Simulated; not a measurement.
# ClCCo2, r2SCAN: a self-consistent calculation at fixed positions

Program: an electronic-structure code (development build), plane waves with its own PAW datasets. The cell is a known structure type with other elements put in, at an estimated volume. It was generated, and needn't be a real material.

## Input

Lengths are in Å, energies in eV and positions fractional. Keys for the starting density, mixing and convergence are left out.

```yaml
crystal:
  lattice:
    - [1.59637, 2.764988, 0.0]
    - [-1.59637, 2.764988, 0.0]
    - [0.0, -1.843326, 5.952698]
  atoms:
    - { symbol: Cl, position: [0.0, 0.0001, 0.0001] }
    - { symbol: C, position: [0.5, 0.5, 0.5] }
    - { symbol: Co, position: [0.2322, 0.2322, 0.6966] }
    - { symbol: Co, position: [0.7678, 0.7678, 0.3034] }
kpoints:
  mp_grid: { grid: [7, 7, 3], shift: [0.5, 0.5, 0.0] }
magnetization:
  spin_polarized: false
scf:
  occupations: { method: gaussian, width: 0.0794 }
  lower_state_search: "off"
hamiltonian:
  pseudopotentials: { kind: paw }
  xc: r2scan
basis:
  ecutwfc: 500
```

## Result

- Free energy: -11595.4016 eV per cell, -2898.8504 eV per atom (its zero depends on the PAW datasets)
- Energy extrapolated to zero smearing: -11595.3966 eV per cell
- Valence electrons: 45
- k-points at the start of the run: 74
- Spin: not polarised

Electrons near each atom are the smooth valence density's integral over a sphere (radii in Å: Cl 1.28, C 1.06, Co 1.39). The spheres may overlap, only waves up to 11 Å⁻¹ are summed, and the values aren't ionic charges.

| Atom | Electrons |
|---|---|
| Cl 1 | 6.33 |
| C 2 | 3.56 |
| Co 3 | 16.50 |
| Co 4 | 16.50 |

Long-wave Fourier components of the smooth valence density, as its integral over the cell times exp(-iG·r), in electrons:

| h k l | d, Å | Re | Im |
|---|---|---|---|
| 0 0 1 | 5.953 | -7.94 | 0.00 |
| 0 0 2 | 2.976 | -13.7 | 0.00 |
| 0 1 0 | 2.732 | 3.61 | 0.00 |
| 1 0 0 | 2.732 | 3.61 | 0.00 |
| 1 1 -1 | 2.732 | 3.61 | 0.00 |
| 0 1 -1 | 2.641 | -18.1 | 0.00 |
| 1 0 -1 | 2.641 | -18.1 | 0.00 |
| 1 1 0 | 2.641 | -18.1 | 0.00 |
| 0 1 1 | 2.351 | 23.4 | 0.00 |
| 1 0 1 | 2.351 | 23.4 | 0.00 |
| 1 1 -2 | 2.351 | 23.4 | 0.00 |
| 0 1 -2 | 2.186 | 11.5 | 0.00 |
| 1 0 -2 | 2.186 | 11.5 | 0.00 |
| 1 1 1 | 2.186 | 11.5 | 0.00 |

This state isn't known to be the ground state.
